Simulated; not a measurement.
# Ba4Si4N8, r2SCAN: a self-consistent calculation at fixed positions

Program: an electronic-structure code (development build), plane waves with its own PAW datasets. The cell is strained, with displaced atoms. It was generated, and needn't be a real material.

## Input

Lengths are in Å, energies in eV and positions fractional. Keys for the starting density, mixing and convergence are left out.

```yaml
crystal:
  lattice:
    - [5.635866, -0.014486, 0.009241]
    - [2.832614, -5.699206, 0.000605]
    - [-0.012506, -0.005363, -7.613383]
  atoms:
    - { symbol: Ba, position: [0.335019, 0.331324, 0.943163] }
    - { symbol: Ba, position: [0.162062, 0.671803, 0.432601] }
    - { symbol: Ba, position: [0.665604, 0.672938, 0.062886] }
    - { symbol: Ba, position: [0.834103, 0.330083, 0.564109] }
    - { symbol: Si, position: [0.05119, 0.906477, 0.859166] }
    - { symbol: Si, position: [0.446249, 0.105189, 0.352676] }
    - { symbol: Si, position: [0.937688, 0.106, 0.146507] }
    - { symbol: Si, position: [0.544956, 0.90362, 0.638868] }
    - { symbol: "N", position: [0.396998, 0.194274, 0.581861] }
    - { symbol: "N", position: [0.102941, 0.794997, 0.083406] }
    - { symbol: "N", position: [0.608074, 0.788484, 0.43305] }
    - { symbol: "N", position: [0.894155, 0.203946, 0.915355] }
    - { symbol: "N", position: [0.353405, 0.803482, 0.754781] }
    - { symbol: "N", position: [0.158142, 0.19221, 0.245827] }
    - { symbol: "N", position: [0.654324, 0.188202, 0.253267] }
    - { symbol: "N", position: [0.845969, 0.80454, 0.750764] }
kpoints:
  mp_grid: { grid: [4, 3, 3], shift: [0.0, 0.0, 0.5] }
magnetization:
  spin_polarized: false
scf:
  occupations: { method: methfessel_paxton, width: 0.0121 }
  lower_state_search: "off"
hamiltonian:
  pseudopotentials: { kind: paw }
  xc: r2scan
basis:
  ecutwfc: 500
```

## Result

- Free energy: -29513.9595 eV per cell, -1844.6225 eV per atom (its zero depends on the PAW datasets)
- Energy extrapolated to zero smearing: -29513.9595 eV per cell
- Valence electrons: 96
- k-points at the start of the run: 19
- Spin: not polarised

Electrons near each atom are the smooth valence density's integral over a sphere (radii in Å: Ba 1.40, Si 1.40, N 1.02). The spheres may overlap, only waves up to 11 Å⁻¹ are summed, and the values aren't ionic charges.

| Atom | Electrons |
|---|---|
| Ba 1 | 7.41 |
| Ba 2 | 7.41 |
| Ba 3 | 7.41 |
| Ba 4 | 7.41 |
| Si 5 | 5.59 |
| Si 6 | 5.67 |
| Si 7 | 5.58 |
| Si 8 | 6.07 |
| N 9 | 5.15 |
| N 10 | 5.07 |
| N 11 | 5.12 |
| N 12 | 5.11 |
| N 13 | 5.16 |
| N 14 | 5.20 |
| N 15 | 5.26 |
| N 16 | 5.12 |

Long-wave Fourier components of the smooth valence density, as the integral over the cell of the density times exp(-iG·r), in electrons:

| h k l | d, Å | Re | Im |
|---|---|---|---|
| 0 0 1 | 7.613 | 0.12 | -0.10 |
| 0 1 0 | 5.692 | 6.98 | 0.22 |
| 1 1 0 | 5.061 | -0.48 | -0.05 |
| 1 0 0 | 5.040 | -0.21 | 0.37 |
| 0 1 1 | 4.562 | -4.50 | -0.03 |
| 0 1 -1 | 4.556 | 4.18 | -0.35 |
| 1 1 -1 | 4.219 | 5.56 | 0.52 |
| 1 1 1 | 4.210 | 7.62 | 0.22 |
| 1 0 -1 | 4.210 | 6.93 | -0.11 |
| 1 0 1 | 4.196 | 5.66 | -0.87 |
| 0 0 2 | 3.807 | 4.73 | -0.34 |
| 0 1 2 | 3.166 | -8.92 | 0.13 |
| 0 1 -2 | 3.162 | -8.70 | 0.77 |
| 1 2 0 | 3.155 | 0.02 | 0.09 |

This state isn't known to be the ground state.
